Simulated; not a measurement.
# Rh3Pa, a composed functional: a self-consistent calculation at fixed positions

Program: an electronic-structure code (development build), plane waves with its own PAW datasets. The cell is strained, with displaced atoms. It was generated, and needn't be a real material.

## Input

Lengths are in Å, energies in eV and positions fractional. Keys for the starting density, mixing and convergence are left out.

```yaml
crystal:
  lattice:
    - [4.017097, 0.022312, -0.009576]
    - [0.022312, 4.078443, 0.00605]
    - [-0.009576, 0.00605, 4.086492]
  atoms:
    - { symbol: Rh, position: [0.972865, 0.525969, 0.442375] }
    - { symbol: Rh, position: [0.468425, 0.962406, 0.45763] }
    - { symbol: Rh, position: [0.482277, 0.537306, 0.090297] }
    - { symbol: Pa, position: [0.963326, 0.966588, 0.969007] }
kpoints:
  mp_grid: { grid: [3, 3, 3], shift: [0, 0, 0] }
magnetization:
  spin_polarized: false
scf:
  occupations: { method: fermi_dirac }
hamiltonian:
  pseudopotentials: { kind: paw }
  xc: { exchange: pbe, correlation: pbe, exx: { coeff: 0.064 } }
basis:
  ecutwfc: 420
```

## Result

The hybrid ran on the mesh above. Its free energy and density were then corrected to a 5×5×5 mesh, by adding the change that a PBE run showed between the two meshes.

- Free energy: -32858.2320 eV per cell, -8214.5580 eV per atom (its zero depends on the PAW datasets)
- Valence electrons: 64
- k-points at the start of the run: 14
- Spin: not polarised

Electrons near each atom are the smooth valence density's integral over a sphere (radii in Å: Rh 1.40, Pa 1.40). The spheres may overlap, only waves up to 11 Å⁻¹ are summed, and the values aren't ionic charges.

| Atom | Electrons |
|---|---|
| Rh 1 | 16.64 |
| Rh 2 | 16.64 |
| Rh 3 | 16.79 |
| Pa 4 | 9.97 |

Long-wave Fourier components of the smooth valence density, as its integral over the cell times exp(-iG·r), in electrons:

| h k l | d, Å | Re | Im |
|---|---|---|---|
| 0 0 1 | 4.086 | -6.74 | -13.8 |
| 0 1 0 | 4.078 | -5.85 | 9.81 |
| 1 0 0 | 4.017 | -5.94 | -0.17 |
| 0 1 1 | 2.891 | -2.15 | 6.22 |
| 0 1 -1 | 2.882 | -6.87 | -8.09 |
| 1 1 0 | 2.878 | -5.58 | -3.83 |
| 1 0 -1 | 2.872 | -3.61 | -4.98 |
| 1 0 1 | 2.858 | -5.02 | 5.60 |
| 1 -1 0 | 2.846 | -6.05 | 0.55 |
| 1 1 -1 | 2.354 | 26.2 | 2.70 |
| 1 1 1 | 2.351 | 22.7 | 4.63 |
| 1 -1 -1 | 2.341 | 23.8 | 3.39 |
| 1 -1 1 | 2.329 | 24.9 | 5.92 |
| 0 0 2 | 2.043 | 15.5 | 2.39 |

This state isn't known to be the ground state.
